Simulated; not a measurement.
# O7Zn2V2, r2SCAN: a self-consistent calculation at fixed positions

Program: an electronic-structure code (development build), plane waves with its own PAW datasets. The cell matches entry 1537547 of the Crystallography Open Database, at 1.000 times its volume per atom.

## Input

Lengths are in Å, energies in eV and positions fractional. Keys for the starting density, mixing and convergence are left out.

```yaml
crystal:
  lattice:
    - [3.4662, 4.2197, 0.0]
    - [3.4662, -4.2197, 0.0]
    - [1.57786, 0.0, -4.77885]
  atoms:
    - { symbol: O, position: [0.4091, 0.4091, 0.795] }
    - { symbol: O, position: [0.5909, 0.5909, 0.205] }
    - { symbol: O, position: [0.367, 0.0632, 0.2915] }
    - { symbol: O, position: [0.9368, 0.633, 0.7085] }
    - { symbol: O, position: [0.633, 0.9368, 0.7085] }
    - { symbol: O, position: [0.0632, 0.367, 0.2915] }
    - { symbol: Zn, position: [0.3158, 0.6842, 0.5] }
    - { symbol: Zn, position: [0.6842, 0.3158, 0.5] }
    - { symbol: V, position: [0.2174, 0.2174, 0.0951] }
    - { symbol: V, position: [0.7826, 0.7826, 0.9049] }
    - { symbol: O, position: [0.0, 0.0, 0.0] }
kpoints:
  mp_grid: { grid: [4, 4, 4], shift: [0.0, 0.0, 0.0] }
magnetization:
  spin_polarized: false
scf:
  occupations: { method: methfessel_paxton, width: 0.0153 }
  lower_state_search: "off"
hamiltonian:
  pseudopotentials: { kind: paw }
  xc: r2scan
basis:
  ecutwfc: 500
```

## Result

- Free energy: -16470.7674 eV per cell, -1497.3425 eV per atom (its zero depends on the PAW datasets)
- Energy extrapolated to zero smearing: -16470.7674 eV per cell
- Valence electrons: 92
- k-points at the start of the run: 24
- Spin: not polarised

Electrons near each atom are the smooth valence density's integral over a sphere (radii in Å: O 0.95, Zn 1.40, V 1.40). The spheres may overlap, only waves up to 11 Å⁻¹ are summed, and the values aren't ionic charges.

| Atom | Electrons |
|---|---|
| O 1 | 5.82 |
| O 2 | 5.82 |
| O 3 | 5.83 |
| O 4 | 5.83 |
| O 5 | 5.83 |
| O 6 | 5.83 |
| Zn 7 | 11.18 |
| Zn 8 | 11.18 |
| V 9 | 15.62 |
| V 10 | 15.62 |
| O 11 | 5.88 |

Long-wave Fourier components of the smooth valence density, as the integral over the cell of the density times exp(-iG·r), in electrons:

| h k l | d, Å | Re | Im |
|---|---|---|---|
| 0 1 0 | 5.191 | -4.88 | 0.00 |
| 1 0 0 | 5.191 | -4.88 | 0.00 |
| 0 0 1 | 4.779 | -0.04 | 0.00 |
| 1 -1 0 | 4.220 | 15.5 | 0.00 |
| 0 1 1 | 4.050 | -3.63 | 0.00 |
| 1 0 1 | 4.050 | -3.63 | 0.00 |
| 1 1 0 | 3.291 | -6.97 | 0.00 |
| 1 1 1 | 3.224 | -39.9 | 0.00 |
| 1 -1 1 | 3.163 | 34.3 | 0.00 |
| 1 -1 -1 | 3.163 | 34.3 | 0.00 |
| 0 1 -1 | 3.149 | 26.1 | 0.00 |
| 1 0 -1 | 3.149 | 26.1 | 0.00 |
| 0 2 0 | 2.595 | -11.7 | 0.00 |
| 2 0 0 | 2.595 | -11.7 | 0.00 |

This state isn't known to be the ground state.
